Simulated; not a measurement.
# LuS, B3LYP5: a self-consistent calculation at fixed positions

Program: an electronic-structure code (development build), plane waves with its own PAW datasets. The cell is a known structure type with other elements put in, at an estimated volume. It was generated, and needn't be a real material.

## Input

Lengths are in Å, energies in eV and positions fractional. Keys for the starting density, mixing and convergence are left out.

```yaml
crystal:
  lattice:
    - [0.0, 2.708944, 2.708944]
    - [2.708944, 0.0, 2.708944]
    - [2.708944, 2.708944, 0.0]
  atoms:
    - { symbol: Lu, position: [0.0, 0.0, 0.0] }
    - { symbol: S, position: [0.5, 0.5, 0.5] }
kpoints:
  mp_grid: { grid: [4, 4, 4], shift: [0, 0, 0] }
magnetization:
  spin_polarized: false
scf:
  occupations: { method: fermi_dirac, width: 0.0794 }
hamiltonian:
  pseudopotentials: { kind: paw }
  xc: b3lyp5
basis:
  ecutwfc: 420
```

## Result

The hybrid ran on the mesh above. Its free energy and density were then corrected to a 6×6×6 mesh, by adding the change that a BLYP run showed between the two meshes.

- Free energy: -15645.4343 eV per cell, -7822.7172 eV per atom (its zero depends on the PAW datasets)
- Valence electrons: 31
- k-points at the start of the run: 8
- Spin: not polarised

Electrons near each atom are the smooth valence density's integral over a sphere (radii in Å: Lu 1.40, S 1.32). The spheres may overlap, only waves up to 11 Å⁻¹ are summed, and the values aren't ionic charges.

| Atom | Electrons |
|---|---|
| Lu 1 | 22.96 |
| S 2 | 5.61 |

Long-wave Fourier components of the smooth valence density, as its integral over the cell times exp(-iG·r), in electrons:

| h k l | d, Å | Re | Im |
|---|---|---|---|
| 0 0 1 | 3.128 | 14.7 | 0.00 |
| 0 1 0 | 3.128 | 14.7 | 0.00 |
| 1 0 0 | 3.128 | 14.7 | 0.00 |
| 1 1 1 | 3.128 | 14.7 | 0.00 |
| 0 1 1 | 2.709 | 18.3 | 0.00 |
| 1 0 1 | 2.709 | 18.3 | 0.00 |
| 1 1 0 | 2.709 | 18.3 | 0.00 |
| 1 1 2 | 1.915 | 12.6 | 0.00 |
| 1 2 1 | 1.915 | 12.6 | 0.00 |
| 1 -1 0 | 1.915 | 12.6 | 0.00 |
| 2 1 1 | 1.915 | 12.6 | 0.00 |
| 0 1 -1 | 1.915 | 12.6 | 0.00 |
| 1 0 -1 | 1.915 | 12.6 | 0.00 |
| 2 2 1 | 1.634 | 9.69 | 0.00 |

This state isn't known to be the ground state.
